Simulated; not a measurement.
# Ni4Sb3TlSe4, r2SCAN: a self-consistent calculation at fixed positions

Program: an electronic-structure code (development build), plane waves with its own PAW datasets. The cell is a crystal's, with a point defect. It was generated, and needn't be a real material.

## Input

Lengths are in Å, energies in eV and positions fractional. Keys for the starting density, mixing and convergence are left out.

```yaml
crystal:
  lattice:
    - [5.964239, -0.006464, -0.009218]
    - [-0.006464, 6.009573, 0.021817]
    - [-0.009218, 0.021817, 5.995178]
  atoms:
    - { symbol: Ni, position: [0.981812, 0.000952, 0.943734] }
    - { symbol: Ni, position: [0.530285, 0.045935, 0.506018] }
    - { symbol: Ni, position: [0.478832, 0.534166, 0.030152] }
    - { symbol: Ni, position: [0.040239, 0.51003, 0.498743] }
    - { symbol: Sb, position: [0.619103, 0.626853, 0.63449] }
    - { symbol: Tl, position: [0.851897, 0.371168, 0.117478] }
    - { symbol: Sb, position: [0.186006, 0.869075, 0.353929] }
    - { symbol: Sb, position: [0.383068, 0.145641, 0.858808] }
    - { symbol: Se, position: [0.345287, 0.38912, 0.349705] }
    - { symbol: Se, position: [0.159689, 0.612358, 0.869527] }
    - { symbol: Se, position: [0.878551, 0.140986, 0.639] }
    - { symbol: Se, position: [0.574645, 0.857358, 0.119692] }
kpoints:
  mp_grid: { grid: [3, 3, 3], shift: [0.0, 0.0, 0.0] }
magnetization:
  spin_polarized: false
scf:
  occupations: { method: fermi_dirac }
  lower_state_search: "off"
hamiltonian:
  pseudopotentials: { kind: paw }
  xc: r2scan
total_charge: 1
basis:
  ecutwfc: 500
```

## Result

- Free energy: -76263.6990 eV per cell, -6355.3082 eV per atom (its zero depends on the PAW datasets)
- Energy extrapolated to zero smearing: -76263.6022 eV per cell
- Valence electrons: 193
- k-points at the start of the run: 14
- Spin: not polarised

Electrons near each atom are the smooth valence density's integral over a sphere (radii in Å: Ni 1.38, Sb 1.40, Tl 1.40, Se 1.40). The spheres may overlap, only waves up to 11 Å⁻¹ are summed, and the values aren't ionic charges.

| Atom | Electrons |
|---|---|
| Ni 1 | 17.84 |
| Ni 2 | 17.98 |
| Ni 3 | 18.56 |
| Ni 4 | 17.97 |
| Sb 5 | 13.00 |
| Tl 6 | 11.35 |
| Sb 7 | 13.07 |
| Sb 8 | 13.17 |
| Se 9 | 15.35 |
| Se 10 | 15.26 |
| Se 11 | 15.34 |
| Se 12 | 15.36 |

Long-wave Fourier components of the smooth valence density, as its integral over the cell times exp(-iG·r), in electrons:

| h k l | d, Å | Re | Im |
|---|---|---|---|
| 0 1 0 | 6.009 | -4.06 | 0.48 |
| 0 0 1 | 5.995 | 1.17 | 5.23 |
| 1 0 0 | 5.964 | -10.2 | -11.8 |
| 0 1 1 | 4.260 | 5.52 | 18.5 |
| 1 -1 0 | 4.238 | -6.00 | 19.6 |
| 1 0 -1 | 4.235 | 3.41 | -14.0 |
| 0 1 -1 | 4.229 | -5.31 | 2.00 |
| 1 1 0 | 4.229 | 5.33 | 9.11 |
| 1 0 1 | 4.222 | -11.8 | 13.7 |
| 1 -1 -1 | 3.473 | 31.8 | 2.98 |
| 1 1 1 | 3.460 | 25.8 | -3.75 |
| 1 1 -1 | 3.451 | 34.1 | -13.4 |
| 1 -1 1 | 3.449 | 29.4 | 6.56 |
| 0 2 0 | 3.005 | 46.7 | -16.8 |

This state isn't known to be the ground state.
